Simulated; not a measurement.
# S4Ag4Tl4, r2SCAN: a self-consistent calculation at fixed positions

Program: an electronic-structure code (development build), plane waves with its own PAW datasets. The cell is a known structure type with other elements put in, then strained and with its atoms displaced. It was generated, and needn't be a real material.

## Input

Lengths are in Å, energies in eV and positions fractional. Keys for the starting density, mixing and convergence are left out.

```yaml
crystal:
  lattice:
    - [7.284535, 0.000917, -0.003562]
    - [0.000569, 4.520784, -0.004426]
    - [-0.00414, -0.008294, 8.463729]
  atoms:
    - { symbol: S, position: [0.340455, 0.259314, 0.092395] }
    - { symbol: S, position: [0.175334, 0.724918, 0.611023] }
    - { symbol: S, position: [0.834559, 0.186367, 0.391111] }
    - { symbol: S, position: [0.690395, 0.738922, 0.900118] }
    - { symbol: Ag, position: [0.660326, 0.253223, 0.106877] }
    - { symbol: Ag, position: [0.833003, 0.721484, 0.587796] }
    - { symbol: Ag, position: [0.17584, 0.244031, 0.41378] }
    - { symbol: Ag, position: [0.338985, 0.705733, 0.923245] }
    - { symbol: Tl, position: [0.473645, 0.298957, 0.683891] }
    - { symbol: Tl, position: [0.017756, 0.783694, 0.182222] }
    - { symbol: Tl, position: [0.002542, 0.225574, 0.835871] }
    - { symbol: Tl, position: [0.53484, 0.767211, 0.319674] }
kpoints:
  mp_grid: { grid: [3, 4, 2], shift: [0.0, 0.5, 0.5] }
magnetization:
  spin_polarized: false
scf:
  occupations: { method: fermi_dirac }
  lower_state_search: "off"
hamiltonian:
  pseudopotentials: { kind: paw }
  xc: r2scan
basis:
  ecutwfc: 500
```

## Result

- Free energy: -79875.2333 eV per cell, -6656.2694 eV per atom (its zero depends on the PAW datasets)
- Energy extrapolated to zero smearing: -79875.2299 eV per cell
- Valence electrons: 152
- k-points at the start of the run: 12
- Spin: not polarised

Electrons near each atom are the smooth valence density's integral over a sphere (radii in Å: S 1.32, Ag 1.40, Tl 1.40). The spheres may overlap, only waves up to 11 Å⁻¹ are summed, and the values aren't ionic charges.

| Atom | Electrons |
|---|---|
| S 1 | 5.35 |
| S 2 | 5.25 |
| S 3 | 5.28 |
| S 4 | 5.21 |
| Ag 5 | 18.07 |
| Ag 6 | 17.97 |
| Ag 7 | 17.96 |
| Ag 8 | 18.03 |
| Tl 9 | 11.21 |
| Tl 10 | 11.21 |
| Tl 11 | 11.18 |
| Tl 12 | 11.21 |

Long-wave Fourier components of the smooth valence density, as its integral over the cell times exp(-iG·r), in electrons:

| h k l | d, Å | Re | Im |
|---|---|---|---|
| 0 0 1 | 8.464 | 1.05 | -2.90 |
| 1 0 0 | 7.285 | -1.41 | -1.06 |
| 1 0 -1 | 5.524 | -20.4 | -3.02 |
| 1 0 1 | 5.519 | -13.9 | -0.07 |
| 0 1 0 | 4.521 | -4.79 | -0.23 |
| 0 0 2 | 4.232 | 8.11 | -0.89 |
| 0 1 -1 | 3.991 | 8.25 | 8.36 |
| 0 1 1 | 3.984 | -10.4 | -8.73 |
| 1 1 0 | 3.842 | 2.64 | 3.68 |
| 1 -1 0 | 3.841 | 10.6 | 1.39 |
| 1 0 -2 | 3.661 | -28.1 | -6.40 |
| 1 0 2 | 3.658 | 30.1 | -2.08 |
| 2 0 0 | 3.642 | -4.22 | -1.12 |
| 1 1 -1 | 3.501 | 35.4 | 2.89 |

This state isn't known to be the ground state.
